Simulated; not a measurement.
# Mg2TlLi, r2SCAN: a self-consistent calculation at fixed positions

Program: an electronic-structure code (development build), plane waves with its own PAW datasets. The cell is a known structure type with other elements put in, at an estimated volume, with no exact symmetry. It was generated, and needn't be a real material.

## Input

Lengths are in Å, energies in eV and positions fractional. Keys for the starting density, mixing and convergence are left out.

```yaml
crystal:
  lattice:
    - [-0.01327368, 3.45484133, 3.44430911]
    - [3.47796339, 0.01030123, 3.4207342]
    - [3.51020439, 3.46350742, -0.02193977]
  atoms:
    - { symbol: Mg, position: [0.261228, 0.245743, 0.262728] }
    - { symbol: Mg, position: [0.750169, 0.738097, 0.746823] }
    - { symbol: Tl, position: [0.013432, 0.9826, 0.006258] }
    - { symbol: Li, position: [0.514147, 0.497883, 0.507759] }
kpoints:
  mp_grid: { grid: [5, 5, 5], shift: [0.0, 0.0, 0.0] }
magnetization:
  spin_polarized: false
scf:
  occupations: { method: fermi_dirac, width: 0.0144 }
  lower_state_search: "off"
hamiltonian:
  pseudopotentials: { kind: paw }
  xc: r2scan
basis:
  ecutwfc: 500
```

## Result

- Free energy: -15516.9684 eV per cell, -3879.2421 eV per atom (its zero depends on the PAW datasets)
- Energy extrapolated to zero smearing: -15516.9677 eV per cell
- Valence electrons: 36
- k-points at the start of the run: 63
- Spin: not polarised

Electrons near each atom are the smooth valence density's integral over a sphere (radii in Å: Mg 1.40, Tl 1.40, Li 1.40). The spheres may overlap, only waves up to 11 Å⁻¹ are summed, and the values aren't ionic charges.

| Atom | Electrons |
|---|---|
| Mg 1 | 8.84 |
| Mg 2 | 8.84 |
| Tl 3 | 11.45 |
| Li 4 | 2.57 |

Long-wave Fourier components of the smooth valence density, as its integral over the cell times exp(-iG·r), in electrons:

| h k l | d, Å | Re | Im |
|---|---|---|---|
| 0 0 1 | 4.026 | 6.08 | -0.23 |
| 1 0 0 | 4.013 | 6.30 | -0.55 |
| 1 1 1 | 3.992 | 8.62 | 0.12 |
| 0 1 0 | 3.977 | 6.39 | 0.93 |
| 0 1 1 | 3.501 | -4.96 | 0.18 |
| 1 0 1 | 3.454 | -5.01 | -0.28 |
| 1 1 0 | 3.443 | -5.00 | -0.18 |
| 1 0 -1 | 2.471 | 19.8 | -0.38 |
| 1 1 2 | 2.465 | 19.6 | -1.14 |
| 1 -1 0 | 2.452 | 19.5 | -2.28 |
| 2 1 1 | 2.439 | 19.4 | -1.50 |
| 1 2 1 | 2.439 | 19.5 | 0.77 |
| 0 1 -1 | 2.438 | 19.5 | 1.90 |
| 0 1 2 | 2.116 | 4.06 | 0.24 |

This state isn't known to be the ground state.
